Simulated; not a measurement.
# NiAgO2, ωPBEh: a self-consistent calculation at fixed positions

Program: an electronic-structure code (development build), plane waves with its own PAW datasets. The cell matches entry 1509486 of the Crystallography Open Database, at 1.008 times its volume per atom.

## Input

Lengths are in Å, energies in eV and positions fractional. Keys for the starting density, mixing and convergence are left out.

```yaml
crystal:
  lattice:
    - [1.47345246, 0.85070197, 6.13979971]
    - [-1.47345246, 0.85070197, 6.13979971]
    - [0.0, -1.70139391, 6.13979971]
  atoms:
    - { symbol: Ni, position: [0.5, 0.5, 0.5], spin: 2.0 }
    - { symbol: Ag, position: [0.0, 0.0, 0.0] }
    - { symbol: O, position: [0.1155, 0.1155, 0.1155] }
    - { symbol: O, position: [0.8845, 0.8845, 0.8845] }
kpoints:
  mp_grid: { grid: [7, 7, 7], shift: [0, 0, 0] }
magnetization:
  spin_polarized: true
scf:
  occupations: { method: fermi_dirac }
hamiltonian:
  pseudopotentials: { kind: paw }
  xc: wpbeh
basis:
  ecutwfc: 420
```

## Result

- Free energy: -14562.0477 eV per cell, -3640.5119 eV per atom (its zero depends on the PAW datasets)
- Energy extrapolated to zero smearing: -14562.0306 eV per cell
- Valence electrons: 49
- k-points at the start of the run: 44
- Spin: collinear
- Total spin moment of the cell: about 1.0 μB

Electrons near each atom are the smooth valence density's integral over a sphere (radii in Å: Ni 1.38, Ag 1.40, O 0.95). The spheres may overlap, only waves up to 11 Å⁻¹ are summed, and the values aren't ionic charges. The spin moments are the program's own, from other spheres that don't overlap.

| Atom | Electrons | Spin moment, μB |
|---|---|---|
| Ni 1 | 18.41 | 1.15 |
| Ag 2 | 18.05 | -0.02 |
| O 3 | 5.68 | -0.10 |
| O 4 | 5.68 | -0.10 |

Long-wave Fourier components of the smooth valence density, as its integral over the cell times exp(-iG·r), in electrons:

| h k l | d, Å | Re | Im |
|---|---|---|---|
| 1 1 1 | 6.140 | -5.95 | 0.00 |
| 2 2 2 | 3.070 | 23.2 | 0.00 |
| 0 1 0 | 2.528 | 4.51 | 0.00 |
| 1 0 0 | 2.528 | 4.51 | 0.00 |
| 0 0 1 | 2.528 | 4.51 | 0.00 |
| 0 1 1 | 2.459 | 23.7 | 0.00 |
| 1 0 1 | 2.459 | 23.7 | 0.00 |
| 1 1 0 | 2.459 | 23.7 | 0.00 |
| 1 2 1 | 2.232 | 14.3 | 0.00 |
| 1 1 2 | 2.232 | 14.3 | 0.00 |
| 2 1 1 | 2.232 | 14.3 | 0.00 |
| 1 2 2 | 2.098 | -7.51 | 0.00 |
| 2 1 2 | 2.098 | -7.51 | 0.00 |
| 2 2 1 | 2.098 | -7.51 | 0.00 |

This state isn't known to be the ground state.
